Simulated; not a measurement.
# Cs4Pd2C4, a composed functional: a self-consistent calculation at fixed positions

Program: an electronic-structure code (development build), plane waves with its own PAW datasets. The cell is strained, with displaced atoms. It was generated, and needn't be a real material.

## Input

Lengths are in Å, energies in eV and positions fractional. Keys for the starting density, mixing and convergence are left out.

```yaml
crystal:
  lattice:
    - [2.995718, 5.146605, -0.010032]
    - [-2.831954, 5.041143, 5.49064]
    - [2.668335, -4.968503, 5.337017]
  atoms:
    - { symbol: Cs, position: [0.334459, 0.807481, 0.462052] }
    - { symbol: Cs, position: [0.337902, 0.313614, 0.969737] }
    - { symbol: Cs, position: [0.667857, 0.690412, 0.027141] }
    - { symbol: Cs, position: [0.696051, 0.203932, 0.520361] }
    - { symbol: Pd, position: [0.006451, 0.99539, 0.993645] }
    - { symbol: Pd, position: [0.980108, 0.50036, 0.499672] }
    - { symbol: C, position: [0.019801, 0.177064, 0.178823] }
    - { symbol: C, position: [0.002655, 0.694187, 0.699073] }
    - { symbol: C, position: [0.992316, 0.320758, 0.310295] }
    - { symbol: C, position: [0.980454, 0.828572, 0.797862] }
kpoints:
  mp_grid: { grid: [4, 3, 3], shift: [0.5, 0.5, 0.5] }
magnetization:
  spin_polarized: false
scf:
  occupations: { method: methfessel_paxton, width: 0.0504 }
  lower_state_search: "off"
hamiltonian:
  pseudopotentials: { kind: paw }
  xc:
    exchange: { pbe: { weight: 1.0, kappa: 1.041, mu: 0.1423 } }
    correlation: lda
basis:
  ecutwfc: 420
```

## Result

- Free energy: -37580.9251 eV per cell, -3758.0925 eV per atom (its zero depends on the PAW datasets)
- Energy extrapolated to zero smearing: -37580.9251 eV per cell
- Valence electrons: 88
- k-points at the start of the run: 18
- Spin: not polarised

Electrons near each atom are the smooth valence density's integral over a sphere (radii in Å: Cs 1.40, Pd 1.40, C 1.06). The spheres may overlap, only waves up to 11 Å⁻¹ are summed, and the values aren't ionic charges.

| Atom | Electrons |
|---|---|
| Cs 1 | 6.71 |
| Cs 2 | 6.70 |
| Cs 3 | 6.70 |
| Cs 4 | 6.71 |
| Pd 5 | 17.59 |
| Pd 6 | 17.44 |
| C 7 | 3.80 |
| C 8 | 4.17 |
| C 9 | 3.79 |
| C 10 | 4.26 |

Long-wave Fourier components of the smooth valence density, as its integral over the cell times exp(-iG·r), in electrons:

| h k l | d, Å | Re | Im |
|---|---|---|---|
| 0 1 0 | 7.381 | -0.31 | 0.49 |
| 0 0 1 | 7.142 | 0.17 | 0.27 |
| 0 1 1 | 5.412 | 17.4 | 1.19 |
| 1 0 -1 | 5.224 | -0.20 | -4.37 |
| 1 1 0 | 5.210 | 1.38 | -2.96 |
| 1 0 0 | 5.103 | 33.6 | 1.99 |
| 1 1 -1 | 5.071 | 32.4 | 1.91 |
| 0 1 -1 | 4.893 | 32.4 | -0.32 |
| 1 -1 -1 | 3.751 | 36.2 | -1.04 |
| 1 2 0 | 3.727 | 34.8 | 0.72 |
| 0 2 0 | 3.691 | 6.66 | 1.84 |
| 1 1 1 | 3.676 | 4.82 | 2.74 |
| 1 0 -2 | 3.674 | 6.20 | 1.72 |
| 1 -1 0 | 3.611 | 0.85 | -2.34 |

This state isn't known to be the ground state.
